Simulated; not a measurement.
# Yb3Pd6Si6, a composed functional: a self-consistent calculation at fixed positions

Program: an electronic-structure code (development build), plane waves with its own PAW datasets. The cell is a slab in vacuum. It was generated, and needn't be a real material.

## Input

Lengths are in Å, energies in eV and positions fractional. Keys for the starting density, mixing and convergence are left out.

```yaml
crystal:
  lattice:
    - [4.136617, 0.0, 0.0]
    - [2.154906, -5.419381, 0.0]
    - [0.0, 0.0, 19.582381]
  atoms:
    - { symbol: Yb, position: [0.934601, 0.177175, 0.143122] }
    - { symbol: Yb, position: [0.832011, 0.477143, 0.325728] }
    - { symbol: Yb, position: [0.569127, 0.767221, 0.527002] }
    - { symbol: Pd, position: [0.581789, 0.76501, 0.186458] }
    - { symbol: Pd, position: [0.461238, 0.013705, 0.378021] }
    - { symbol: Pd, position: [0.820042, 0.538865, 0.002217] }
    - { symbol: Pd, position: [0.171641, 0.61201, 0.087312] }
    - { symbol: Pd, position: [0.035408, 0.898819, 0.299653] }
    - { symbol: Pd, position: [0.829364, 0.259916, 0.487741] }
    - { symbol: Si, position: [0.259079, 0.281323, 0.014952] }
    - { symbol: Si, position: [0.173147, 0.537854, 0.206823] }
    - { symbol: Si, position: [0.029035, 0.902515, 0.406874] }
    - { symbol: Si, position: [0.627379, 0.827267, 0.079967] }
    - { symbol: Si, position: [0.410001, 0.103137, 0.246985] }
    - { symbol: Si, position: [0.232682, 0.393998, 0.452102] }
kpoints:
  mp_grid: { grid: [5, 4, 1], shift: [0.5, 0.0, 0.0] }
magnetization:
  spin_polarized: false
scf:
  occupations: { method: fermi_dirac }
  lower_state_search: "off"
hamiltonian:
  pseudopotentials: { kind: paw }
  xc: { exchange: rpbe, correlation: pbe }
basis:
  ecutwfc: 420
```

## Result

- Free energy: -87139.6478 eV per cell, -5809.3099 eV per atom (its zero depends on the PAW datasets)
- Energy extrapolated to zero smearing: -87139.4034 eV per cell
- Valence electrons: 204
- k-points at the start of the run: 11
- Spin: not polarised

Electrons near each atom are the smooth valence density's integral over a sphere (radii in Å: Yb 1.40, Pd 1.40, Si 1.40). The spheres may overlap, only waves up to 11 Å⁻¹ are summed, and the values aren't ionic charges.

| Atom | Electrons |
|---|---|
| Yb 1 | 22.09 |
| Yb 2 | 22.05 |
| Yb 3 | 21.96 |
| Pd 4 | 17.91 |
| Pd 5 | 17.79 |
| Pd 6 | 17.90 |
| Pd 7 | 17.90 |
| Pd 8 | 17.73 |
| Pd 9 | 17.53 |
| Si 10 | 4.38 |
| Si 11 | 3.69 |
| Si 12 | 4.28 |
| Si 13 | 4.34 |
| Si 14 | 3.79 |
| Si 15 | 3.59 |

Long-wave Fourier components of the smooth valence density, as its integral over the cell times exp(-iG·r), in electrons:

| h k l | d, Å | Re | Im |
|---|---|---|---|
| 0 0 1 | 19.582 | -14.1 | -105 |
| 0 0 2 | 9.791 | 23.0 | -9.69 |
| 0 0 3 | 6.527 | -9.88 | -17.1 |
| 0 1 0 | 5.419 | -7.30 | 19.1 |
| 0 1 1 | 5.223 | -19.5 | -5.39 |
| 0 1 -1 | 5.223 | -31.1 | 8.12 |
| 0 0 4 | 4.896 | 5.20 | -26.2 |
| 0 1 2 | 4.742 | -9.71 | 6.11 |
| 0 1 -2 | 4.742 | -29.9 | -7.60 |
| 0 1 3 | 4.170 | -39.2 | 6.37 |
| 0 1 -3 | 4.170 | -2.00 | 2.49 |
| 0 0 5 | 3.917 | -28.0 | 42.2 |
| 1 1 0 | 3.885 | -10.8 | -53.8 |
| 1 0 0 | 3.844 | 16.6 | 38.7 |

This state isn't known to be the ground state.
